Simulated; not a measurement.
# Cl6Cs2Ag2, PBE: a self-consistent calculation at fixed positions

Program: an electronic-structure code (development build), plane waves with its own PAW datasets. The cell matches entry 1509779 of the Crystallography Open Database, at 1.034 times its volume per atom.

## Input

Lengths are in Å, energies in eV and positions fractional. Keys for the starting density, mixing and convergence are left out.

```yaml
crystal:
  lattice:
    - [0.0, 7.304476, 0.0]
    - [7.304476, 0.0, 0.0]
    - [3.652238, 3.652238, -5.473578]
  atoms:
    - { symbol: Cl, position: [0.2164, 0.2164, 0.0] }
    - { symbol: Cl, position: [0.2164, 0.7836, 0.0] }
    - { symbol: Cl, position: [0.7836, 0.7836, 0.0] }
    - { symbol: Cl, position: [0.7836, 0.2164, 0.0] }
    - { symbol: Cs, position: [0.75, 0.25, 0.5] }
    - { symbol: Cs, position: [0.25, 0.75, 0.5] }
    - { symbol: Ag, position: [0.5, 0.5, 0.0] }
    - { symbol: Ag, position: [0.0, 0.0, 0.0] }
    - { symbol: Cl, position: [0.2904, 0.2904, 0.4192] }
    - { symbol: Cl, position: [0.7096, 0.7096, 0.5808] }
kpoints:
  mp_grid: { grid: [3, 3, 4], shift: [0.0, 0.0, 0.5] }
magnetization:
  spin_polarized: false
scf:
  occupations: { method: gaussian, width: 0.0115 }
  lower_state_search: "off"
hamiltonian:
  pseudopotentials: { kind: paw }
  xc: pbe
basis:
  ecutwfc: 420
```

## Result

- Free energy: -33010.0906 eV per cell, -3301.0091 eV per atom (its zero depends on the PAW datasets)
- Energy extrapolated to zero smearing: -33010.0906 eV per cell
- Valence electrons: 98
- k-points at the start of the run: 12
- Spin: not polarised

Electrons near each atom are the smooth valence density's integral over a sphere (radii in Å: Cl 1.28, Cs 1.40, Ag 1.40). The spheres may overlap, only waves up to 11 Å⁻¹ are summed, and the values aren't ionic charges.

| Atom | Electrons |
|---|---|
| Cl 1 | 6.26 |
| Cl 2 | 6.26 |
| Cl 3 | 6.26 |
| Cl 4 | 6.26 |
| Cs 5 | 6.68 |
| Cs 6 | 6.68 |
| Ag 7 | 18.09 |
| Ag 8 | 18.49 |
| Cl 9 | 6.26 |
| Cl 10 | 6.26 |

Long-wave Fourier components of the smooth valence density, as its integral over the cell times exp(-iG·r), in electrons:

| h k l | d, Å | Re | Im |
|---|---|---|---|
| 0 1 0 | 6.076 | 1.90 | 0.00 |
| 0 1 1 | 6.076 | 1.90 | 0.00 |
| 1 0 0 | 6.076 | 1.90 | 0.00 |
| 1 0 1 | 6.076 | 1.90 | 0.00 |
| 0 0 1 | 5.474 | 33.4 | 0.00 |
| 1 1 1 | 5.165 | 32.7 | 0.00 |
| 1 -1 0 | 5.165 | 32.7 | 0.00 |
| 1 1 0 | 3.757 | 30.0 | 0.00 |
| 1 1 2 | 3.757 | 30.0 | 0.00 |
| 1 -1 1 | 3.757 | 30.0 | 0.00 |
| 1 -1 -1 | 3.757 | 30.0 | 0.00 |
| 0 2 1 | 3.652 | 29.3 | 0.00 |
| 2 0 1 | 3.652 | 29.3 | 0.00 |
| 0 1 2 | 3.264 | 8.68 | 0.00 |

This state isn't known to be the ground state.
